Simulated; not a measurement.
# Tm2N2, LDA +U: a self-consistent calculation at fixed positions

Program: an electronic-structure code (development build), plane waves with its own PAW datasets. The cell is a known structure type with other elements put in, at an estimated volume. It was generated, and needn't be a real material.

## Input

Lengths are in Å, energies in eV and positions fractional. Keys for the starting density, mixing and convergence are left out.

```yaml
crystal:
  lattice:
    - [4.85639024, 2.42819512, 2.42819512]
    - [2.42819512, 4.85639024, 2.42819512]
    - [2.42819512, 2.42819512, 4.85639024]
  atoms:
    - { symbol: Tm, position: [0.0, 0.0, 0.0], spin: 2.0 }
    - { symbol: Tm, position: [0.5, 0.5, 0.5], spin: -2.0 }
    - { symbol: "N", position: [0.25, 0.25, 0.25] }
    - { symbol: "N", position: [0.75, 0.75, 0.75] }
kpoints:
  mp_grid: { grid: [6, 6, 6], shift: [0.5, 0.5, 0.5] }
magnetization:
  spin_polarized: true
scf:
  occupations: { method: fermi_dirac }
hamiltonian:
  pseudopotentials: { kind: paw }
  xc: lda
  hubbard:
    projectors: all-electron-ortho-atomic
    sites: [{ species: Tm, l: f, u_eff: 5.3 }]
basis:
  ecutwfc: 420
```

## Result

- Free energy: -26116.7362 eV per cell, -6529.1841 eV per atom (its zero depends on the PAW datasets)
- Energy extrapolated to zero smearing: -26116.7330 eV per cell
- Valence electrons: 56
- k-points at the start of the run: 108 (the crystal's symmetry wasn't imposed)
- Spin: collinear
- Total spin moment of the cell: about 0.0 μB

Electrons near each atom are the smooth valence density's integral over a sphere (radii in Å: Tm 1.40, N 1.02). The spheres may overlap, only waves up to 11 Å⁻¹ are summed, and the values aren't ionic charges. The spin moments are the program's own, from other spheres that don't overlap.

| Atom | Electrons | Spin moment, μB |
|---|---|---|
| Tm 1 | 20.90 | 1.94 |
| Tm 2 | 20.90 | -1.94 |
| N 3 | 4.77 | 0.00 |
| N 4 | 4.77 | 0.00 |

Long-wave Fourier components of the smooth valence density, as its integral over the cell times exp(-iG·r), in electrons:

| h k l | d, Å | Re | Im |
|---|---|---|---|
| 2 2 2 | 2.804 | 23.4 | 0.00 |
| 0 1 1 | 2.804 | 23.4 | 0.00 |
| 1 0 1 | 2.804 | 23.4 | 0.00 |
| 1 1 0 | 2.804 | 23.4 | 0.00 |
| 1 1 2 | 2.428 | 32.7 | 0.00 |
| 2 1 1 | 2.428 | 32.7 | 0.00 |
| 1 2 1 | 2.428 | 32.7 | 0.00 |
| 3 2 3 | 1.717 | 22.1 | 0.00 |
| 1 0 -1 | 1.717 | 22.1 | 0.00 |
| 2 3 3 | 1.717 | 22.1 | 0.00 |
| 3 3 2 | 1.717 | 22.1 | 0.00 |
| 0 1 -1 | 1.717 | 22.1 | 0.00 |
| 1 -1 0 | 1.717 | 22.1 | 0.00 |
| 3 2 1 | 1.464 | 13.7 | 0.00 |

This state isn't known to be the ground state. An open f shell has many self-consistent states, and a run often ends in a higher one.
